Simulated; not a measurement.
# BaFe2NiO5, a composed functional: a self-consistent calculation at fixed positions

Program: an electronic-structure code (development build), plane waves with its own PAW datasets. The cell is a slab in vacuum. It was generated, and needn't be a real material.

## Input

Lengths are in Å, energies in eV and positions fractional. Keys for the starting density, mixing and convergence are left out.

```yaml
crystal:
  lattice:
    - [9.980018, 0.0, 0.0]
    - [0.66831, -3.417231, 0.0]
    - [0.0, 0.0, 15.34673]
  atoms:
    - { symbol: Ba, position: [0.349562, 0.834787, 0.139237] }
    - { symbol: Fe, position: [0.009021, 0.024308, 0.160263], spin: 4.0 }
    - { symbol: Fe, position: [0.709432, 0.645985, 0.123463], spin: 4.0 }
    - { symbol: Ni, position: [0.108877, 0.436348, 0.05956], spin: 2.0 }
    - { symbol: O, position: [0.569568, 0.227657, 0.105748] }
    - { symbol: O, position: [0.341249, 0.312852, 0.016973] }
    - { symbol: O, position: [0.158335, 0.470753, 0.179231] }
    - { symbol: O, position: [0.906733, 0.547571, 0.085839] }
    - { symbol: O, position: [0.131577, 0.910498, 0.04091] }
kpoints:
  mp_grid: { grid: [2, 5, 1], shift: [0.5, 0.5, 0.0] }
magnetization:
  spin_polarized: true
scf:
  occupations: { method: methfessel_paxton, width: 0.0546 }
hamiltonian:
  pseudopotentials: { kind: paw }
  xc: { exchange: r2scan, correlation: pbe }
basis:
  ecutwfc: 500
```

## Result

- Free energy: -23615.4880 eV per cell, -2623.9431 eV per atom (its zero depends on the PAW datasets)
- Energy extrapolated to zero smearing: -23615.4882 eV per cell
- Valence electrons: 90
- k-points at the start of the run: 5
- Spin: collinear
- Total spin moment of the cell: about 10.0 μB

Electrons near each atom are the smooth valence density's integral over a sphere (radii in Å: Ba 1.40, Fe 1.40, Ni 1.38, O 0.95). The spheres may overlap, only waves up to 11 Å⁻¹ are summed, and the values aren't ionic charges. The spin moments are the program's own, from other spheres that don't overlap.

| Atom | Electrons | Spin moment, μB |
|---|---|---|
| Ba 1 | 7.48 | 0.00 |
| Fe 2 | 14.94 | 3.64 |
| Fe 3 | 14.84 | 3.51 |
| Ni 4 | 18.59 | 1.63 |
| O 5 | 5.51 | 0.24 |
| O 6 | 5.39 | -0.69 |
| O 7 | 5.66 | 0.29 |
| O 8 | 5.61 | 0.28 |
| O 9 | 5.78 | 0.40 |

Long-wave Fourier components of the smooth valence density, as its integral over the cell times exp(-iG·r), in electrons:

| h k l | d, Å | Re | Im |
|---|---|---|---|
| 0 0 1 | 15.347 | 66.4 | -52.1 |
| 1 0 0 | 9.794 | 23.1 | -12.7 |
| 1 0 1 | 8.256 | 13.8 | -24.9 |
| 1 0 -1 | 8.256 | 19.0 | 2.91 |
| 0 0 2 | 7.673 | 16.3 | -67.3 |
| 1 0 2 | 6.040 | 1.72 | -25.7 |
| 1 0 -2 | 6.040 | 4.67 | 7.42 |
| 0 0 3 | 5.116 | -20.8 | -44.2 |
| 2 0 0 | 4.897 | 3.46 | -22.3 |
| 2 0 1 | 4.665 | -11.1 | -20.8 |
| 2 0 -1 | 4.665 | 14.0 | -13.8 |
| 1 0 3 | 4.534 | -3.86 | -21.1 |
| 1 0 -3 | 4.534 | -3.94 | -2.57 |
| 2 0 2 | 4.128 | -20.0 | -10.0 |

This state isn't known to be the ground state.
